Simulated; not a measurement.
# Se4SnNiCu2, r2SCAN0: a self-consistent calculation at fixed positions

Program: an electronic-structure code (development build), plane waves with its own PAW datasets. The cell is a known structure type with other elements put in, at an estimated volume. It was generated, and needn't be a real material.

## Input

Lengths are in Å, energies in eV and positions fractional. Keys for the starting density, mixing and convergence are left out.

```yaml
crystal:
  lattice:
    - [0.0, 5.656612, 0.0]
    - [5.656612, 0.0, 0.0]
    - [2.828306, 2.828306, -5.528861]
  atoms:
    - { symbol: Se, position: [0.39975, 0.39975, 0.7247] }
    - { symbol: Se, position: [0.60025, 0.12445, 0.2753] }
    - { symbol: Se, position: [0.87555, 0.87555, 0.7247] }
    - { symbol: Se, position: [0.12445, 0.60025, 0.2753] }
    - { symbol: Sn, position: [0.5, 0.5, 0.0] }
    - { symbol: Ni, position: [0.0, 0.0, 0.0] }
    - { symbol: Cu, position: [0.75, 0.25, 0.5] }
    - { symbol: Cu, position: [0.25, 0.75, 0.5] }
kpoints:
  mp_grid: { grid: [2, 2, 2], shift: [0, 0, 0] }
magnetization:
  spin_polarized: false
scf:
  occupations: { method: fermi_dirac }
hamiltonian:
  pseudopotentials: { kind: paw }
  xc: r2scan0
basis:
  ecutwfc: 500
```

## Result

The hybrid ran on the mesh above. Its free energy and density were then corrected to a 4×4×3 mesh, by adding the change that an r2SCAN run showed between the two meshes.

- Free energy: -47049.9056 eV per cell, -5881.2382 eV per atom (its zero depends on the PAW datasets)
- Valence electrons: 134
- k-points at the start of the run: 4
- Spin: not polarised

Electrons near each atom are the smooth valence density's integral over a sphere (radii in Å: Se 1.40, Sn 1.40, Ni 1.38, Cu 1.40). The spheres may overlap, only waves up to 11 Å⁻¹ are summed, and the values aren't ionic charges.

| Atom | Electrons |
|---|---|
| Se 1 | 15.24 |
| Se 2 | 15.24 |
| Se 3 | 15.24 |
| Se 4 | 15.24 |
| Sn 5 | 12.46 |
| Ni 6 | 17.08 |
| Cu 7 | 18.75 |
| Cu 8 | 18.75 |

Long-wave Fourier components of the smooth valence density, as its integral over the cell times exp(-iG·r), in electrons:

| h k l | d, Å | Re | Im |
|---|---|---|---|
| 0 0 1 | 5.529 | -15.9 | 0.00 |
| 0 1 0 | 5.036 | 2.26 | 0.00 |
| 0 1 1 | 5.036 | 2.26 | 0.00 |
| 1 0 0 | 5.036 | 2.26 | 0.00 |
| 1 0 1 | 5.036 | 2.26 | 0.00 |
| 1 1 1 | 4.000 | -7.26 | 0.00 |
| 1 -1 0 | 4.000 | -7.26 | 0.00 |
| 1 1 0 | 3.241 | 52.8 | 44.9 |
| 1 1 2 | 3.241 | 52.8 | -44.9 |
| 1 -1 1 | 3.241 | 52.8 | 44.9 |
| 1 -1 -1 | 3.241 | 52.8 | -44.9 |
| 0 1 2 | 3.088 | 8.37 | 0.00 |
| 0 1 -1 | 3.088 | 8.37 | 0.00 |
| 1 0 2 | 3.088 | 8.37 | 0.00 |

This state isn't known to be the ground state.
